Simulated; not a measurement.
# PRh2, a composed functional: a self-consistent calculation at fixed positions

Program: an electronic-structure code (development build), plane waves with its own PAW datasets. The cell matches entry 1539071 of the Crystallography Open Database, at 0.988 times its volume per atom.

## Input

Lengths are in Å, energies in eV and positions fractional. Keys for the starting density, mixing and convergence are left out.

```yaml
crystal:
  lattice:
    - [0.0, 2.73778317, 2.73778317]
    - [2.73778317, 0.0, 2.73778317]
    - [2.73778317, 2.73778317, 0.0]
  atoms:
    - { symbol: P, position: [0.0, 0.0, 0.0] }
    - { symbol: Rh, position: [0.25, 0.25, 0.25] }
    - { symbol: Rh, position: [0.75, 0.75, 0.75] }
kpoints:
  mp_grid: { grid: [6, 6, 6], shift: [0.0, 0.0, 0.0] }
magnetization:
  spin_polarized: false
scf:
  occupations: { method: fermi_dirac }
  lower_state_search: "off"
hamiltonian:
  pseudopotentials: { kind: paw }
  xc: { exchange: r2scan, correlation: pbesol }
basis:
  ecutwfc: 500
```

## Result

- Free energy: -13610.4194 eV per cell, -4536.8065 eV per atom (its zero depends on the PAW datasets)
- Energy extrapolated to zero smearing: -13610.4030 eV per cell
- Valence electrons: 39
- k-points at the start of the run: 16
- Spin: not polarised

Electrons near each atom are the smooth valence density's integral over a sphere (radii in Å: P 1.39, Rh 1.40). The spheres may overlap, only waves up to 11 Å⁻¹ are summed, and the values aren't ionic charges.

| Atom | Electrons |
|---|---|
| P 1 | 5.58 |
| Rh 2 | 16.70 |
| Rh 3 | 16.70 |

Long-wave Fourier components of the smooth valence density, as its integral over the cell times exp(-iG·r), in electrons:

| h k l | d, Å | Re | Im |
|---|---|---|---|
| 0 0 1 | 3.161 | 1.95 | 0.00 |
| 0 1 0 | 3.161 | 1.95 | 0.00 |
| 1 0 0 | 3.161 | 1.95 | 0.00 |
| 1 1 1 | 3.161 | 1.95 | 0.00 |
| 0 1 1 | 2.738 | -18.4 | 0.00 |
| 1 0 1 | 2.738 | -18.4 | 0.00 |
| 1 1 0 | 2.738 | -18.4 | 0.00 |
| 0 1 -1 | 1.936 | 12.9 | 0.00 |
| 1 0 -1 | 1.936 | 12.9 | 0.00 |
| 1 1 2 | 1.936 | 12.9 | 0.00 |
| 1 -1 0 | 1.936 | 12.9 | 0.00 |
| 1 2 1 | 1.936 | 12.9 | 0.00 |
| 2 1 1 | 1.936 | 12.9 | 0.00 |
| 0 1 2 | 1.651 | -0.20 | 0.00 |

This state isn't known to be the ground state.
